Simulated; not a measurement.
# Cs2Gd2Hg2Se6, PBE: a self-consistent calculation at fixed positions

Program: an electronic-structure code (development build), plane waves with its own PAW datasets. The cell is strained, with displaced atoms. It was generated, and needn't be a real material.

## Input

Lengths are in Å, energies in eV and positions fractional. Keys for the starting density, mixing and convergence are left out.

```yaml
crystal:
  lattice:
    - [4.246756, 0.012095, -0.077599]
    - [2.100924, -7.93216, 0.009166]
    - [0.201678, 0.067152, -11.118915]
  atoms:
    - { symbol: Cs, position: [0.819115, 0.521697, 0.733532] }
    - { symbol: Cs, position: [0.228873, 0.474795, 0.27285] }
    - { symbol: Gd, position: [0.996575, 0.970789, 0.005995] }
    - { symbol: Gd, position: [0.022264, 0.039112, 0.521583] }
    - { symbol: Hg, position: [0.481101, 0.098721, 0.737362] }
    - { symbol: Hg, position: [0.522004, 0.873392, 0.259341] }
    - { symbol: Se, position: [0.339234, 0.272574, 0.966638] }
    - { symbol: Se, position: [0.608545, 0.753606, 0.486135] }
    - { symbol: Se, position: [0.602456, 0.739193, 0.028376] }
    - { symbol: Se, position: [0.32601, 0.25984, 0.556018] }
    - { symbol: Se, position: [0.978173, 0.906827, 0.75243] }
    - { symbol: Se, position: [0.920631, 0.137933, 0.248569] }
kpoints:
  mp_grid: { grid: [5, 3, 2], shift: [0.0, 0.5, 0.0] }
magnetization:
  spin_polarized: false
scf:
  occupations: { method: fermi_dirac }
  lower_state_search: "off"
hamiltonian:
  pseudopotentials: { kind: paw }
  xc: pbe
basis:
  ecutwfc: 420
```

## Result

- Free energy: -90445.0701 eV per cell, -7537.0892 eV per atom (its zero depends on the PAW datasets)
- Energy extrapolated to zero smearing: -90444.1967 eV per cell
- Valence electrons: 190
- k-points at the start of the run: 16
- Spin: not polarised

Electrons near each atom are the smooth valence density's integral over a sphere (radii in Å: Cs 1.40, Gd 1.40, Hg 1.40, Se 1.40). The spheres may overlap, only waves up to 11 Å⁻¹ are summed, and the values aren't ionic charges.

| Atom | Electrons |
|---|---|
| Cs 1 | 6.71 |
| Cs 2 | 6.69 |
| Gd 3 | 15.77 |
| Gd 4 | 15.91 |
| Hg 5 | 18.81 |
| Hg 6 | 18.49 |
| Se 7 | 14.84 |
| Se 8 | 14.94 |
| Se 9 | 15.01 |
| Se 10 | 15.28 |
| Se 11 | 15.30 |
| Se 12 | 14.93 |

Long-wave Fourier components of the smooth valence density, as its integral over the cell times exp(-iG·r), in electrons:

| h k l | d, Å | Re | Im |
|---|---|---|---|
| 0 0 1 | 11.113 | -3.67 | 6.11 |
| 0 1 0 | 7.938 | 63.6 | -1.77 |
| 0 1 -1 | 6.496 | -16.5 | 0.47 |
| 0 1 1 | 6.423 | 12.2 | 11.4 |
| 0 0 2 | 5.556 | 5.93 | -11.0 |
| 0 1 -2 | 4.578 | -5.80 | 8.92 |
| 0 1 2 | 4.527 | -14.7 | -1.96 |
| 1 0 0 | 4.106 | -10.7 | -0.26 |
| 1 1 0 | 4.095 | -19.3 | -5.50 |
| 0 2 0 | 3.969 | -10.7 | 2.67 |
| 1 0 1 | 3.900 | 8.88 | 5.23 |
| 1 1 1 | 3.883 | -21.6 | 0.77 |
| 1 0 -1 | 3.804 | -7.07 | -1.23 |
| 1 1 -1 | 3.803 | 31.9 | 15.3 |

This state isn't known to be the ground state.
